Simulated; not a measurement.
# Ga8RuY2, PBE with spin-orbit coupling: a self-consistent calculation at fixed positions

Program: an electronic-structure code (development build), plane waves with its own PAW datasets. The cell is a known structure type with other elements put in, at an estimated volume. It was generated, and needn't be a real material.

## Input

Lengths are in Å, energies in eV and positions fractional. Keys for the starting density, mixing and convergence are left out.

```yaml
crystal:
  lattice:
    - [4.39035, 0.0, 0.0]
    - [0.0, 4.39035, 0.0]
    - [0.0, 0.0, 11.310043]
  atoms:
    - { symbol: Ga, position: [0.0, 0.5, 0.882] }
    - { symbol: Ga, position: [0.5, 0.0, 0.882] }
    - { symbol: Ga, position: [0.0, 0.5, 0.118] }
    - { symbol: Ga, position: [0.5, 0.0, 0.118] }
    - { symbol: Ga, position: [0.0, 0.5, 0.5] }
    - { symbol: Ga, position: [0.5, 0.0, 0.5] }
    - { symbol: Ru, position: [0.0, 0.0, 0.0] }
    - { symbol: "Y", position: [0.0, 0.0, 0.6921] }
    - { symbol: "Y", position: [0.0, 0.0, 0.3079] }
    - { symbol: Ga, position: [0.5, 0.5, 0.704] }
    - { symbol: Ga, position: [0.5, 0.5, 0.296] }
kpoints:
  mp_grid: { grid: [4, 4, 2], shift: [0.5, 0.5, 0.5] }
magnetization:
  noncollinear: true
  spin_orbit: true
scf:
  occupations: { method: fermi_dirac, width: 0.0235 }
hamiltonian:
  pseudopotentials: { kind: paw_fr }
  xc: pbe
basis:
  ecutwfc: 420
```

## Result

- Free energy: -43849.1944 eV per cell, -3986.2904 eV per atom (its zero depends on the PAW datasets)
- Energy extrapolated to zero smearing: -43849.1839 eV per cell
- Valence electrons: 142
- k-points at the start of the run: 3
- Spin: spinor wavefunctions, with every site's spin moment under 0.01 μB

Electrons near each atom are the smooth valence density's integral over a sphere (radii in Å: Ga 1.40, Ru 1.40, Y 1.40). The spheres may overlap, only waves up to 11 Å⁻¹ are summed, and the values aren't ionic charges.

| Atom | Electrons |
|---|---|
| Ga 1 | 12.04 |
| Ga 2 | 12.04 |
| Ga 3 | 12.04 |
| Ga 4 | 12.04 |
| Ga 5 | 11.91 |
| Ga 6 | 11.91 |
| Ru 7 | 15.33 |
| Y 8 | 8.96 |
| Y 9 | 8.96 |
| Ga 10 | 11.88 |
| Ga 11 | 11.88 |

Long-wave Fourier components of the smooth valence density, as its integral over the cell times exp(-iG·r), in electrons:

| h k l | d, Å | Re | Im |
|---|---|---|---|
| 0 0 1 | 11.310 | 12.9 | 0.00 |
| 0 0 2 | 5.655 | 8.70 | 0.00 |
| 0 1 0 | 4.390 | 6.08 | 0.00 |
| 1 0 0 | 4.390 | 6.08 | 0.00 |
| 0 1 1 | 4.093 | 13.1 | 0.00 |
| 0 1 -1 | 4.093 | 13.1 | 0.00 |
| 1 0 1 | 4.093 | 13.1 | 0.00 |
| 1 0 -1 | 4.093 | 13.1 | 0.00 |
| 0 0 3 | 3.770 | -6.06 | 0.00 |
| 0 1 2 | 3.468 | 18.2 | 0.00 |
| 0 1 -2 | 3.468 | 18.2 | 0.00 |
| 1 0 2 | 3.468 | 18.2 | 0.00 |
| 1 0 -2 | 3.468 | 18.2 | 0.00 |
| 1 1 0 | 3.104 | -16.2 | 0.00 |

This state isn't known to be the ground state.
